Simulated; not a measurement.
# Ga4Gd, PBE: a self-consistent calculation at fixed positions

Program: an electronic-structure code (development build), plane waves with its own PAW datasets. The cell is a known structure type with other elements put in, then strained and with its atoms displaced. It was generated, and needn't be a real material.

## Input

Lengths are in Å, energies in eV and positions fractional. Keys for the starting density, mixing and convergence are left out.

```yaml
crystal:
  lattice:
    - [0.038966, 4.475553, 0.074851]
    - [4.458123, 0.038966, -0.014108]
    - [2.267237, 2.15809, -5.867172]
  atoms:
    - { symbol: Ga, position: [0.400607, 0.38226, 0.221924] }
    - { symbol: Ga, position: [0.599546, 0.608521, 0.781681] }
    - { symbol: Gd, position: [0.004102, 0.993297, 0.003198] }
    - { symbol: Ga, position: [0.754866, 0.248101, 0.503587] }
    - { symbol: Ga, position: [0.272963, 0.722267, 0.499506] }
kpoints:
  mp_grid: { grid: [4, 4, 3], shift: [0.5, 0.0, 0.5] }
magnetization:
  spin_polarized: false
scf:
  occupations: { method: fermi_dirac }
  lower_state_search: "off"
hamiltonian:
  pseudopotentials: { kind: paw }
  xc: pbe
basis:
  ecutwfc: 420
```

## Result

- Free energy: -24459.0135 eV per cell, -4891.8027 eV per atom (its zero depends on the PAW datasets)
- Energy extrapolated to zero smearing: -24458.5492 eV per cell
- Valence electrons: 70
- k-points at the start of the run: 24
- Spin: not polarised

Electrons near each atom are the smooth valence density's integral over a sphere (radii in Å: Ga 1.40, Gd 1.40). The spheres may overlap, only waves up to 11 Å⁻¹ are summed, and the values aren't ionic charges.

| Atom | Electrons |
|---|---|
| Ga 1 | 11.95 |
| Ga 2 | 11.97 |
| Gd 3 | 15.71 |
| Ga 4 | 11.84 |
| Ga 5 | 11.86 |

Long-wave Fourier components of the smooth valence density, as its integral over the cell times exp(-iG·r), in electrons:

| h k l | d, Å | Re | Im |
|---|---|---|---|
| 0 0 1 | 5.895 | -3.71 | -0.13 |
| 1 0 0 | 4.230 | -5.19 | -0.23 |
| 0 1 1 | 4.179 | -1.46 | 0.16 |
| 0 1 0 | 4.160 | -4.60 | -0.07 |
| 1 0 1 | 4.136 | -1.33 | -0.51 |
| 1 1 1 | 3.186 | 11.0 | 0.36 |
| 1 -1 0 | 3.130 | 11.2 | 2.03 |
| 1 0 -1 | 3.003 | 19.5 | -0.07 |
| 0 1 2 | 2.958 | 16.9 | -0.07 |
| 0 0 2 | 2.947 | 11.6 | -0.39 |
| 0 1 -1 | 2.938 | 20.5 | 1.13 |
| 1 0 2 | 2.904 | 19.3 | -0.84 |
| 1 1 0 | 2.825 | 31.6 | 0.38 |
| 1 -1 -1 | 2.797 | 31.6 | -3.49 |

This state isn't known to be the ground state.
